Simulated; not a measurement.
# Yb2Br4, PBE: a self-consistent calculation at fixed positions

Program: an electronic-structure code (development build), plane waves with its own PAW datasets. The cell is strained, with displaced atoms. It was generated, and needn't be a real material.

## Input

Lengths are in Å, energies in eV and positions fractional. Keys for the starting density, mixing and convergence are left out.

```yaml
crystal:
  lattice:
    - [7.08331, 0.076415, -0.056248]
    - [0.079872, 7.104509, 0.164139]
    - [-0.037074, 0.103505, 4.191005]
  atoms:
    - { symbol: Yb, position: [0.996691, 0.992985, 0.005488] }
    - { symbol: Yb, position: [0.497934, 0.498091, 0.504294] }
    - { symbol: Br, position: [0.265582, 0.346351, 0.997234] }
    - { symbol: Br, position: [0.738809, 0.65354, 0.002683] }
    - { symbol: Br, position: [0.76529, 0.158423, 0.505335] }
    - { symbol: Br, position: [0.234348, 0.839583, 0.518486] }
kpoints:
  mp_grid: { grid: [3, 3, 4], shift: [0.5, 0.0, 0.5] }
magnetization:
  spin_polarized: false
scf:
  occupations: { method: fermi_dirac }
  lower_state_search: "off"
hamiltonian:
  pseudopotentials: { kind: paw }
  xc: pbe
basis:
  ecutwfc: 420
```

## Result

- Free energy: -38734.0264 eV per cell, -6455.6711 eV per atom (its zero depends on the PAW datasets)
- Energy extrapolated to zero smearing: -38734.0194 eV per cell
- Valence electrons: 76
- k-points at the start of the run: 18
- Spin: not polarised

Electrons near each atom are the smooth valence density's integral over a sphere (radii in Å: Yb 1.40, Br 1.40). The spheres may overlap, only waves up to 11 Å⁻¹ are summed, and the values aren't ionic charges.

| Atom | Electrons |
|---|---|
| Yb 1 | 22.04 |
| Yb 2 | 22.04 |
| Br 3 | 6.12 |
| Br 4 | 6.12 |
| Br 5 | 6.13 |
| Br 6 | 6.13 |

Long-wave Fourier components of the smooth valence density, as the integral over the cell of the density times exp(-iG·r), in electrons:

| h k l | d, Å | Re | Im |
|---|---|---|---|
| 0 1 0 | 7.097 | -0.40 | 0.74 |
| 1 0 0 | 7.081 | 0.15 | 0.19 |
| 1 1 0 | 5.071 | 41.9 | 2.02 |
| 1 -1 0 | 4.957 | 41.3 | -0.54 |
| 0 0 1 | 4.187 | 0.02 | 0.55 |
| 0 1 1 | 3.684 | 27.7 | 0.21 |
| 1 0 -1 | 3.632 | 34.4 | 1.66 |
| 1 0 1 | 3.577 | 35.1 | -0.46 |
| 0 2 0 | 3.549 | 30.3 | 1.99 |
| 2 0 0 | 3.541 | 21.3 | 1.41 |
| 0 1 -1 | 3.533 | 27.7 | 1.81 |
| 1 -1 -1 | 3.273 | 11.0 | -0.02 |
| 1 1 1 | 3.264 | -11.0 | 1.04 |
| 1 2 0 | 3.202 | 11.7 | 1.22 |

This state isn't known to be the ground state.
